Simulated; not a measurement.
# Ge2Lu2Ag2, a composed functional: a self-consistent calculation at fixed positions

Program: an electronic-structure code (development build), plane waves with its own PAW datasets. The cell is a known structure type with other elements put in, then strained and with its atoms displaced. It was generated, and needn't be a real material.

## Input

Lengths are in Å, energies in eV and positions fractional. Keys for the starting density, mixing and convergence are left out.

```yaml
crystal:
  lattice:
    - [4.483495, -0.002533, 0.042399]
    - [-2.243941, 3.955891, 0.050382]
    - [0.066155, 0.128967, 7.04237]
  atoms:
    - { symbol: Ge, position: [0.33475, 0.627777, 0.261821] }
    - { symbol: Ge, position: [0.658609, 0.323398, 0.781307] }
    - { symbol: Lu, position: [0.035374, 0.023601, 0.01428] }
    - { symbol: Lu, position: [0.988702, 0.981579, 0.506669] }
    - { symbol: Ag, position: [0.373345, 0.68138, 0.706328] }
    - { symbol: Ag, position: [0.642074, 0.331901, 0.175665] }
kpoints:
  mp_grid: { grid: [3, 3, 2], shift: [0, 0, 0] }
magnetization:
  spin_polarized: false
scf:
  occupations: { method: fermi_dirac }
hamiltonian:
  pseudopotentials: { kind: paw }
  xc:
    exchange: pbe
    correlation: pbe
    exx: [{ coeff: 0.224, omega: 0.783 }, { coeff: 0.106 }]
basis:
  ecutwfc: 420
```

## Result

The hybrid ran on the mesh above. Its free energy and density were then corrected to a 5×5×3 mesh, by adding the change that a PBE run showed between the two meshes.

- Free energy: -53242.5339 eV per cell, -8873.7556 eV per atom (its zero depends on the PAW datasets)
- Valence electrons: 116
- k-points at the start of the run: 10
- Spin: not polarised

Electrons near each atom are the smooth valence density's integral over a sphere (radii in Å: Ge 1.40, Lu 1.40, Ag 1.40). The spheres may overlap, only waves up to 11 Å⁻¹ are summed, and the values aren't ionic charges.

| Atom | Electrons |
|---|---|
| Ge 1 | 13.02 |
| Ge 2 | 13.02 |
| Lu 3 | 22.88 |
| Lu 4 | 22.78 |
| Ag 5 | 18.28 |
| Ag 6 | 18.33 |

Long-wave Fourier components of the smooth valence density, as the integral over the cell of the density times exp(-iG·r), in electrons:

| h k l | d, Å | Re | Im |
|---|---|---|---|
| 0 0 1 | 7.038 | 4.65 | -0.08 |
| 0 1 0 | 3.953 | 12.7 | -2.03 |
| 1 -1 0 | 3.902 | 19.6 | -1.07 |
| 1 0 0 | 3.897 | 7.22 | -2.24 |
| 0 0 2 | 3.519 | -3.52 | -17.9 |
| 0 1 1 | 3.501 | -8.56 | -13.9 |
| 1 0 1 | 3.460 | -1.36 | 1.87 |
| 1 -1 -1 | 3.415 | 3.25 | -8.81 |
| 1 -1 1 | 3.411 | -6.93 | -15.8 |
| 0 1 -1 | 3.394 | 4.50 | -18.3 |
| 1 0 -1 | 3.361 | -3.46 | 7.14 |
| 0 1 2 | 2.677 | 48.0 | -1.98 |
| 1 0 2 | 2.658 | 51.8 | 3.33 |
| 1 -1 -2 | 2.615 | 45.0 | -5.22 |

This state isn't known to be the ground state.
